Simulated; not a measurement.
# Tl2Cl8, a composed functional: a self-consistent calculation at fixed positions

Program: an electronic-structure code (development build), plane waves with its own PAW datasets. The cell is a known structure type with other elements put in, at an estimated volume. It was generated, and needn't be a real material.

## Input

Lengths are in Å, energies in eV and positions fractional. Keys for the starting density, mixing and convergence are left out.

```yaml
crystal:
  lattice:
    - [0.0, 5.411812, 0.0]
    - [2.692212, -2.705906, 5.434675]
    - [7.953677, 2.705906, -5.434675]
  atoms:
    - { symbol: Tl, position: [0.25755, 0.75, 0.75] }
    - { symbol: Tl, position: [0.74245, 0.25, 0.25] }
    - { symbol: Cl, position: [0.8758, 0.4295, 0.6879] }
    - { symbol: Cl, position: [0.1342, 0.0705, 0.8121] }
    - { symbol: Cl, position: [0.1242, 0.5705, 0.3121] }
    - { symbol: Cl, position: [0.8658, 0.9295, 0.1879] }
    - { symbol: Cl, position: [0.38, 0.6854, 0.9438] }
    - { symbol: Cl, position: [0.6384, 0.8146, 0.5562] }
    - { symbol: Cl, position: [0.62, 0.3146, 0.0562] }
    - { symbol: Cl, position: [0.3616, 0.1854, 0.4438] }
kpoints:
  mp_grid: { grid: [3, 2, 1], shift: [0, 0, 0] }
magnetization:
  spin_polarized: false
scf:
  occupations: { method: fermi_dirac }
hamiltonian:
  pseudopotentials: { kind: paw }
  xc: { preset: r2scan0, exx: 0.327 }
basis:
  ecutwfc: 500
```

## Result

The hybrid ran on the mesh above. Its free energy and density were then corrected to a 4×3×2 mesh, by adding the change that an r2SCAN run showed between the two meshes.

- Free energy: -31578.9220 eV per cell, -3157.8922 eV per atom (its zero depends on the PAW datasets)
- Valence electrons: 82
- k-points at the start of the run: 4
- Spin: not polarised

Electrons near each atom are the smooth valence density's integral over a sphere (radii in Å: Tl 1.40, Cl 1.28). The spheres may overlap, only waves up to 11 Å⁻¹ are summed, and the values aren't ionic charges.

| Atom | Electrons |
|---|---|
| Tl 1 | 11.37 |
| Tl 2 | 11.37 |
| Cl 3 | 6.12 |
| Cl 4 | 6.12 |
| Cl 5 | 6.12 |
| Cl 6 | 6.12 |
| Cl 7 | 6.13 |
| Cl 8 | 6.12 |
| Cl 9 | 6.13 |
| Cl 10 | 6.12 |

Long-wave Fourier components of the smooth valence density, as its integral over the cell times exp(-iG·r), in electrons:

| h k l | d, Å | Re | Im |
|---|---|---|---|
| 0 0 1 | 9.540 | 0.02 | 0.00 |
| 0 1 0 | 6.006 | -0.03 | 0.00 |
| 0 1 -1 | 5.435 | 18.1 | 0.00 |
| 1 0 0 | 4.845 | -0.94 | 0.00 |
| 1 -1 1 | 4.845 | -0.94 | 0.00 |
| 0 1 1 | 4.791 | -18.2 | 0.00 |
| 0 0 2 | 4.770 | -18.1 | 0.00 |
| 1 0 1 | 4.712 | 18.1 | 0.00 |
| 1 -1 0 | 4.712 | -18.2 | 0.00 |
| 0 1 -2 | 4.017 | 0.03 | 0.00 |
| 1 0 -1 | 4.011 | -18.3 | 0.00 |
| 1 -1 2 | 4.011 | 18.3 | 0.00 |
| 1 0 2 | 3.795 | 0.23 | 0.00 |
| 1 -1 -1 | 3.795 | 0.23 | 0.00 |

This state isn't known to be the ground state.
